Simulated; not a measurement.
# Co6Tb2Ga4, a composed functional: a self-consistent calculation at fixed positions

Program: an electronic-structure code (development build), plane waves with its own PAW datasets. The cell is a slab in vacuum. It was generated, and needn't be a real material.

## Input

Lengths are in Å, energies in eV and positions fractional. Keys for the starting density, mixing and convergence are left out.

```yaml
crystal:
  lattice:
    - [8.676973, 0.0, 0.0]
    - [4.255909, -8.818199, 0.0]
    - [0.0, 0.0, 24.03955321]
  atoms:
    - { symbol: Co, position: [0.472424, 0.562658, 0.42241259] }
    - { symbol: Co, position: [0.381093, 0.790434, 0.57264315] }
    - { symbol: Co, position: [0.955328, 0.591227, 0.40705731] }
    - { symbol: Co, position: [0.852982, 0.824676, 0.57470198] }
    - { symbol: Co, position: [0.381772, 0.209727, 0.49818927] }
    - { symbol: Co, position: [0.313137, 0.437935, 0.64641606] }
    - { symbol: Tb, position: [0.945582, 0.10847, 0.42364728] }
    - { symbol: Tb, position: [0.872227, 0.297581, 0.5781815] }
    - { symbol: Ga, position: [0.329615, 0.367588, 0.35358394] }
    - { symbol: Ga, position: [0.234679, 0.581506, 0.52486232] }
    - { symbol: Ga, position: [0.550368, 0.845576, 0.4540195] }
    - { symbol: Ga, position: [0.486655, 0.067375, 0.62002873] }
kpoints:
  mp_grid: { grid: [3, 2, 1], shift: [0.5, 0.0, 0.0] }
magnetization:
  spin_polarized: false
scf:
  occupations: { method: fermi_dirac }
hamiltonian:
  pseudopotentials: { kind: paw }
  xc: { exchange: r2scan, correlation: pbe }
efield:
  axis: 3
  dipole_correction: true
basis:
  ecutwfc: 500
```

## Result

- Free energy: -65800.1224 eV per cell, -5483.3435 eV per atom (its zero depends on the PAW datasets)
- Energy extrapolated to zero smearing: -65799.1552 eV per cell
- Valence electrons: 192
- k-points at the start of the run: 4
- Spin: not polarised

Electrons near each atom are the smooth valence density's integral over a sphere (radii in Å: Co 1.39, Tb 1.40, Ga 1.40). The spheres may overlap, only waves up to 11 Å⁻¹ are summed, and the values aren't ionic charges.

| Atom | Electrons |
|---|---|
| Co 1 | 15.81 |
| Co 2 | 15.76 |
| Co 3 | 15.75 |
| Co 4 | 15.75 |
| Co 5 | 15.76 |
| Co 6 | 15.78 |
| Tb 7 | 16.61 |
| Tb 8 | 16.60 |
| Ga 9 | 11.46 |
| Ga 10 | 11.48 |
| Ga 11 | 11.44 |
| Ga 12 | 11.47 |

Long-wave Fourier components of the smooth valence density, as its integral over the cell times exp(-iG·r), in electrons:

| h k l | d, Å | Re | Im |
|---|---|---|---|
| 0 0 1 | 24.040 | -162 | 8.22 |
| 0 0 2 | 12.020 | 88.7 | -10.8 |
| 0 1 0 | 8.818 | -20.9 | -1.96 |
| 0 1 1 | 8.279 | 12.9 | 7.09 |
| 0 1 -1 | 8.279 | 13.0 | -12.6 |
| 0 0 3 | 8.013 | -9.87 | 6.45 |
| 1 0 0 | 7.814 | -21.2 | -24.3 |
| 1 1 0 | 7.757 | -8.56 | 25.1 |
| 1 0 1 | 7.432 | 20.4 | 7.98 |
| 1 0 -1 | 7.432 | 12.4 | 25.4 |
| 1 1 1 | 7.382 | 0.36 | -18.3 |
| 1 1 -1 | 7.382 | 10.9 | -12.1 |
| 0 1 2 | 7.110 | 4.94 | -4.81 |
| 0 1 -2 | 7.110 | 3.79 | 28.2 |

This state isn't known to be the ground state.
